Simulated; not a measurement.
# AuMnK2Cl6, PBE +U: a self-consistent calculation at fixed positions

Program: an electronic-structure code (development build), plane waves with its own PAW datasets. The cell is a known structure type with other elements put in, at an estimated volume. It was generated, and needn't be a real material.

## Input

Lengths are in Å, energies in eV and positions fractional. Keys for the starting density, mixing and convergence are left out.

```yaml
crystal:
  lattice:
    - [0.0, 7.15551459, 0.0]
    - [7.15551459, 0.0, 0.0]
    - [3.57775679, 3.57775679, -5.3375487]
  atoms:
    - { symbol: Au, position: [0.0, 0.0, 0.0] }
    - { symbol: Mn, position: [0.5, 0.5, 0.0], spin: 4.5 }
    - { symbol: K, position: [0.75, 0.25, 0.5] }
    - { symbol: K, position: [0.25, 0.75, 0.5] }
    - { symbol: Cl, position: [0.285, 0.285, 0.43] }
    - { symbol: Cl, position: [0.715, 0.715, 0.57] }
    - { symbol: Cl, position: [0.22, 0.22, 0.0] }
    - { symbol: Cl, position: [0.22, 0.78, 0.0] }
    - { symbol: Cl, position: [0.78, 0.78, 0.0] }
    - { symbol: Cl, position: [0.78, 0.22, 0.0] }
kpoints:
  mp_grid: { grid: [3, 3, 4], shift: [0.0, 0.0, 0.0] }
magnetization:
  spin_polarized: true
scf:
  occupations: { method: fermi_dirac }
  lower_state_search: "off"
hamiltonian:
  pseudopotentials: { kind: paw }
  xc: pbe
  hubbard:
    projectors: all-electron-ortho-atomic
    sites: [{ species: Mn, l: d, u_eff: 2.87 }]
basis:
  ecutwfc: 420
```

## Result

- Free energy: -26610.4694 eV per cell, -2661.0469 eV per atom (its zero depends on the PAW datasets)
- Energy extrapolated to zero smearing: -26610.4452 eV per cell
- Valence electrons: 94
- k-points at the start of the run: 14
- Spin: collinear
- Total spin moment of the cell: about 4.1 μB

Electrons near each atom are the smooth valence density's integral over a sphere (radii in Å: Au 1.40, Mn 1.40, K 1.40, Cl 1.28). The spheres may overlap, only waves up to 11 Å⁻¹ are summed, and the values aren't ionic charges. The spin moments are the program's own, from other spheres that don't overlap.

| Atom | Electrons | Spin moment, μB |
|---|---|---|
| Au 1 | 18.32 | -0.26 |
| Mn 2 | 13.91 | 4.17 |
| K 3 | 7.77 | 0.00 |
| K 4 | 7.77 | 0.00 |
| Cl 5 | 6.26 | 0.00 |
| Cl 6 | 6.26 | 0.00 |
| Cl 7 | 6.35 | -0.05 |
| Cl 8 | 6.35 | -0.05 |
| Cl 9 | 6.35 | -0.05 |
| Cl 10 | 6.35 | -0.05 |

Eigenvalues of the Hubbard occupation matrices (spin up; spin down):

- Mn 2 3d: 0.95 0.99 1.00 1.00 1.00; 0.01 0.04 0.04 0.09 0.17

Long-wave Fourier components of the smooth valence density, as its integral over the cell times exp(-iG·r), in electrons:

| h k l | d, Å | Re | Im |
|---|---|---|---|
| 0 1 0 | 5.944 | 5.10 | 0.00 |
| 0 1 1 | 5.944 | 5.10 | 0.00 |
| 1 0 0 | 5.944 | 5.10 | 0.00 |
| 1 0 1 | 5.944 | 5.10 | 0.00 |
| 0 0 1 | 5.338 | 27.1 | 0.00 |
| 1 1 1 | 5.060 | 26.4 | 0.00 |
| 1 -1 0 | 5.060 | 26.4 | 0.00 |
| 1 1 0 | 3.672 | 29.0 | 0.00 |
| 1 1 2 | 3.672 | 29.0 | 0.00 |
| 1 -1 1 | 3.672 | 29.0 | 0.00 |
| 1 -1 -1 | 3.672 | 29.0 | 0.00 |
| 0 2 1 | 3.578 | 28.5 | 0.00 |
| 2 0 1 | 3.578 | 28.5 | 0.00 |
| 0 1 2 | 3.186 | 9.25 | 0.00 |

This state isn't known to be the ground state.
